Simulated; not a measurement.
# Ge3Zn3Li3, PBE: a self-consistent calculation at fixed positions

Program: an electronic-structure code (development build), plane waves with its own PAW datasets. The cell is strained, with displaced atoms. It was generated, and needn't be a real material.

## Input

Lengths are in Å, energies in eV and positions fractional. Keys for the starting density, mixing and convergence are left out.

```yaml
crystal:
  lattice:
    - [2.146508, 3.636748, -0.046167]
    - [-2.135888, 3.630616, -0.033613]
    - [-0.027486, -0.100848, 9.233096]
  atoms:
    - { symbol: Ge, position: [0.94015, 0.03862, 0.981877] }
    - { symbol: Zn, position: [0.065345, 0.913803, 0.319849] }
    - { symbol: Zn, position: [0.987963, 0.026132, 0.698695] }
    - { symbol: Li, position: [0.400408, 0.312, 0.472085] }
    - { symbol: Zn, position: [0.70515, 0.659438, 0.017518] }
    - { symbol: Li, position: [0.370499, 0.311002, 0.173601] }
    - { symbol: Li, position: [0.337174, 0.355039, 0.867151] }
    - { symbol: Ge, position: [0.635473, 0.720587, 0.346964] }
    - { symbol: Ge, position: [0.670028, 0.608186, 0.629401] }
kpoints:
  mp_grid: { grid: [5, 5, 2], shift: [0.0, 0.5, 0.5] }
magnetization:
  spin_polarized: false
scf:
  occupations: { method: fermi_dirac, width: 0.0299 }
  lower_state_search: "off"
hamiltonian:
  pseudopotentials: { kind: paw }
  xc: pbe
basis:
  ecutwfc: 420
```

## Result

- Free energy: -23456.4470 eV per cell, -2606.2719 eV per atom (its zero depends on the PAW datasets)
- Energy extrapolated to zero smearing: -23456.4427 eV per cell
- Valence electrons: 87
- k-points at the start of the run: 25
- Spin: not polarised

Electrons near each atom are the smooth valence density's integral over a sphere (radii in Å: Ge 1.40, Zn 1.40, Li 1.40). The spheres may overlap, only waves up to 11 Å⁻¹ are summed, and the values aren't ionic charges.

| Atom | Electrons |
|---|---|
| Ge 1 | 13.18 |
| Zn 2 | 11.55 |
| Zn 3 | 11.41 |
| Li 4 | 2.93 |
| Zn 5 | 11.42 |
| Li 6 | 2.77 |
| Li 7 | 2.76 |
| Ge 8 | 13.31 |
| Ge 9 | 13.01 |

Long-wave Fourier components of the smooth valence density, as the integral over the cell of the density times exp(-iG·r), in electrons:

| h k l | d, Å | Re | Im |
|---|---|---|---|
| 0 0 1 | 9.231 | -0.24 | -1.37 |
| 0 0 2 | 4.616 | 2.69 | 2.64 |
| 1 0 0 | 3.694 | 8.79 | 23.0 |
| 0 1 0 | 3.685 | 9.49 | 20.4 |
| 1 1 0 | 3.633 | 12.4 | -18.3 |
| 1 0 -1 | 3.449 | 12.3 | -2.87 |
| 0 1 -1 | 3.429 | -4.22 | -5.64 |
| 0 1 1 | 3.415 | 14.9 | -8.15 |
| 1 0 1 | 3.410 | 4.62 | 7.50 |
| 1 1 -1 | 3.406 | 0.07 | -0.21 |
| 1 1 1 | 3.356 | 4.41 | 12.7 |
| 0 0 3 | 3.077 | 44.8 | 2.12 |
| 1 0 -2 | 2.907 | -9.49 | 8.18 |
| 0 1 -2 | 2.888 | -1.24 | -9.64 |

This state isn't known to be the ground state.
